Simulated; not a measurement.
# In4H2As4, r2SCAN: a self-consistent calculation at fixed positions

Program: an electronic-structure code (development build), plane waves with its own PAW datasets. The cell is a known structure type with other elements put in, then strained and with its atoms displaced. It was generated, and needn't be a real material.

## Input

Lengths are in Å, energies in eV and positions fractional. Keys for the starting density, mixing and convergence are left out.

```yaml
crystal:
  lattice:
    - [1.862815, 3.381304, 0.077351]
    - [-1.980457, 3.449224, 0.012204]
    - [0.279431, 0.221771, 16.957811]
  atoms:
    - { symbol: In, position: [0.40134, 0.342564, 0.173859] }
    - { symbol: In, position: [0.695678, 0.641166, 0.670995] }
    - { symbol: In, position: [0.34873, 0.34793, 0.33047] }
    - { symbol: In, position: [0.6911, 0.64373, 0.808965] }
    - { symbol: H, position: [0.039719, 0.95164, 0.998378] }
    - { symbol: H, position: [0.982548, 0.01804, 0.485336] }
    - { symbol: As, position: [0.282227, 0.324566, 0.602918] }
    - { symbol: As, position: [0.664105, 0.7156, 0.112745] }
    - { symbol: As, position: [0.428295, 0.29523, 0.869761] }
    - { symbol: As, position: [0.707015, 0.594121, 0.385437] }
kpoints:
  mp_grid: { grid: [6, 5, 1], shift: [0.5, 0.5, 0.0] }
magnetization:
  spin_polarized: false
scf:
  occupations: { method: fermi_dirac, width: 0.0874 }
  lower_state_search: "off"
hamiltonian:
  pseudopotentials: { kind: paw }
  xc: r2scan
basis:
  ecutwfc: 500
```

## Result

- Free energy: -41928.0855 eV per cell, -4192.8086 eV per atom (its zero depends on the PAW datasets)
- Energy extrapolated to zero smearing: -41928.0323 eV per cell
- Valence electrons: 114
- k-points at the start of the run: 15
- Spin: not polarised

Electrons near each atom are the smooth valence density's integral over a sphere (radii in Å: In 1.40, H 0.66, As 1.40). The spheres may overlap, only waves up to 11 Å⁻¹ are summed, and the values aren't ionic charges.

| Atom | Electrons |
|---|---|
| In 1 | 11.79 |
| In 2 | 11.96 |
| In 3 | 11.90 |
| In 4 | 11.96 |
| H 5 | 0.43 |
| H 6 | 0.44 |
| As 7 | 14.20 |
| As 8 | 14.18 |
| As 9 | 14.20 |
| As 10 | 14.33 |

Long-wave Fourier components of the smooth valence density, as its integral over the cell times exp(-iG·r), in electrons:

| h k l | d, Å | Re | Im |
|---|---|---|---|
| 0 0 1 | 16.946 | -3.33 | 0.88 |
| 0 0 2 | 8.473 | -19.6 | -0.83 |
| 0 0 3 | 5.649 | -3.85 | -5.35 |
| 0 0 4 | 4.237 | -54.0 | -8.50 |
| 1 1 0 | 3.413 | -32.0 | 1.62 |
| 0 1 0 | 3.399 | -37.8 | -4.11 |
| 0 0 5 | 3.389 | 8.12 | 2.99 |
| 1 1 1 | 3.363 | 7.46 | 0.72 |
| 0 1 -1 | 3.343 | 7.15 | 2.69 |
| 1 1 -1 | 3.328 | 0.24 | 8.95 |
| 0 1 1 | 3.322 | 8.07 | 4.80 |
| 1 0 0 | 3.297 | -35.9 | 8.20 |
| 1 0 1 | 3.262 | -8.75 | 6.19 |
| 1 0 -1 | 3.211 | -6.03 | 2.25 |

This state isn't known to be the ground state.
